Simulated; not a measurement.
# Ho3DyNi4Ga4, PBE: a self-consistent calculation at fixed positions

Program: an electronic-structure code (development build), plane waves with its own PAW datasets. The cell is a crystal's, with a point defect. It was generated, and needn't be a real material.

## Input

Lengths are in Å, energies in eV and positions fractional. Keys for the starting density, mixing and convergence are left out.

```yaml
crystal:
  lattice:
    - [6.85135, 0.020182, -0.036438]
    - [0.012667, 4.243466, -0.064711]
    - [-0.039151, -0.110773, 7.224847]
  atoms:
    - { symbol: Ho, position: [0.019705, 0.247392, 0.190663] }
    - { symbol: Ho, position: [0.468135, 0.746124, 0.70058] }
    - { symbol: Dy, position: [0.526925, 0.258226, 0.31562] }
    - { symbol: Ho, position: [0.977135, 0.752733, 0.805789] }
    - { symbol: Ni, position: [0.787381, 0.241805, 0.571368] }
    - { symbol: Ni, position: [0.701924, 0.716376, 0.091371] }
    - { symbol: Ni, position: [0.296259, 0.255382, 0.915377] }
    - { symbol: Ni, position: [0.203867, 0.735846, 0.414922] }
    - { symbol: Ga, position: [0.19193, 0.247802, 0.572311] }
    - { symbol: Ga, position: [0.309964, 0.749921, 0.072508] }
    - { symbol: Ga, position: [0.69695, 0.238538, 0.932573] }
    - { symbol: Ga, position: [0.821404, 0.745753, 0.427994] }
kpoints:
  mp_grid: { grid: [3, 4, 3], shift: [0.0, 0.5, 0.5] }
magnetization:
  spin_polarized: false
scf:
  occupations: { method: fermi_dirac }
  lower_state_search: "off"
hamiltonian:
  pseudopotentials: { kind: paw }
  xc: pbe
basis:
  ecutwfc: 420
```

## Result

- Free energy: -83050.1731 eV per cell, -6920.8478 eV per atom (its zero depends on the PAW datasets)
- Energy extrapolated to zero smearing: -83048.7843 eV per cell
- Valence electrons: 207
- k-points at the start of the run: 18
- Spin: not polarised

Electrons near each atom are the smooth valence density's integral over a sphere (radii in Å: Ho 1.40, Dy 1.40, Ni 1.38, Ga 1.40). The spheres may overlap, only waves up to 11 Å⁻¹ are summed, and the values aren't ionic charges.

| Atom | Electrons |
|---|---|
| Ho 1 | 19.05 |
| Ho 2 | 19.04 |
| Dy 3 | 18.03 |
| Ho 4 | 19.03 |
| Ni 5 | 17.77 |
| Ni 6 | 17.76 |
| Ni 7 | 17.75 |
| Ni 8 | 17.79 |
| Ga 9 | 12.30 |
| Ga 10 | 12.32 |
| Ga 11 | 12.30 |
| Ga 12 | 12.35 |

Long-wave Fourier components of the smooth valence density, as its integral over the cell times exp(-iG·r), in electrons:

| h k l | d, Å | Re | Im |
|---|---|---|---|
| 0 0 1 | 7.222 | -0.46 | -0.50 |
| 1 0 0 | 6.851 | 1.32 | -0.41 |
| 1 0 -1 | 4.997 | -9.50 | 1.26 |
| 1 0 1 | 4.944 | -3.31 | -2.43 |
| 0 1 0 | 4.242 | -4.41 | 0.62 |
| 0 1 -1 | 3.707 | 8.61 | -2.61 |
| 1 1 0 | 3.616 | 4.43 | -0.05 |
| 0 0 2 | 3.611 | 9.74 | 1.55 |
| 0 1 1 | 3.610 | -10.8 | 3.92 |
| 1 -1 0 | 3.597 | -0.11 | -0.37 |
| 2 0 0 | 3.425 | -22.2 | 1.86 |
| 1 1 -1 | 3.275 | -14.1 | -4.44 |
| 1 -1 1 | 3.247 | 18.2 | 0.17 |
| 1 0 -2 | 3.208 | -13.7 | 1.65 |

This state isn't known to be the ground state.
